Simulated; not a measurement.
# TeK2Cl6, HSE06: a self-consistent calculation at fixed positions

Program: an electronic-structure code (development build), plane waves with its own PAW datasets. The cell is strained, with displaced atoms. It was generated, and needn't be a real material.

## Input

Lengths are in Å, energies in eV and positions fractional. Keys for the starting density, mixing and convergence are left out.

```yaml
crystal:
  lattice:
    - [-0.099898, 6.974798, -0.092328]
    - [7.014629, -0.099898, -0.028442]
    - [3.477478, 3.502736, -5.016176]
  atoms:
    - { symbol: Te, position: [0.006176, 0.014164, 0.985921] }
    - { symbol: K, position: [0.236748, 0.746789, 0.516967] }
    - { symbol: K, position: [0.742995, 0.234757, 0.511105] }
    - { symbol: Cl, position: [0.259296, 0.253243, 0.511697] }
    - { symbol: Cl, position: [0.734087, 0.743591, 0.526571] }
    - { symbol: Cl, position: [0.261071, 0.249758, 0.006996] }
    - { symbol: Cl, position: [0.241836, 0.73298, 0.009611] }
    - { symbol: Cl, position: [0.752134, 0.744418, 0.992115] }
    - { symbol: Cl, position: [0.767176, 0.24616, 0.001978] }
kpoints:
  mp_grid: { grid: [2, 2, 2], shift: [0, 0, 0] }
magnetization:
  spin_polarized: false
scf:
  occupations: { method: fermi_dirac }
hamiltonian:
  pseudopotentials: { kind: paw }
  xc: hse06
basis:
  ecutwfc: 420
```

## Result

The hybrid ran on the mesh above. Its free energy and density were then corrected to a 3×3×4 mesh, by adding the change that a PBE run showed between the two meshes.

- Free energy: -16553.1782 eV per cell, -1839.2420 eV per atom (its zero depends on the PAW datasets)
- Valence electrons: 76
- k-points at the start of the run: 8
- Spin: not polarised

Electrons near each atom are the smooth valence density's integral over a sphere (radii in Å: Te 1.40, K 1.40, Cl 1.28). The spheres may overlap, only waves up to 11 Å⁻¹ are summed, and the values aren't ionic charges.

| Atom | Electrons |
|---|---|
| Te 1 | 13.96 |
| K 2 | 7.79 |
| K 3 | 7.79 |
| Cl 4 | 6.28 |
| Cl 5 | 6.21 |
| Cl 6 | 6.23 |
| Cl 7 | 6.22 |
| Cl 8 | 6.23 |
| Cl 9 | 6.28 |

Long-wave Fourier components of the smooth valence density, as its integral over the cell times exp(-iG·r), in electrons:

| h k l | d, Å | Re | Im |
|---|---|---|---|
| 1 0 1 | 5.774 | 13.3 | 0.37 |
| 0 1 1 | 5.747 | 11.2 | -0.01 |
| 0 1 0 | 5.701 | 12.6 | -0.92 |
| 1 0 0 | 5.631 | 13.1 | -0.48 |
| 1 -1 0 | 5.016 | 9.77 | 1.04 |
| 0 0 1 | 4.954 | 9.72 | 3.28 |
| 1 1 1 | 4.874 | 9.48 | -1.68 |
| 1 -1 1 | 3.548 | 13.1 | 2.07 |
| 1 1 2 | 3.518 | 13.3 | 1.53 |
| 0 2 1 | 3.506 | 13.0 | -2.61 |
| 1 -1 -1 | 3.502 | 13.1 | -0.48 |
| 2 0 1 | 3.485 | 13.2 | 1.37 |
| 1 1 0 | 3.433 | 12.8 | 0.32 |
| 2 -1 1 | 3.026 | 9.10 | 1.02 |

This state isn't known to be the ground state.
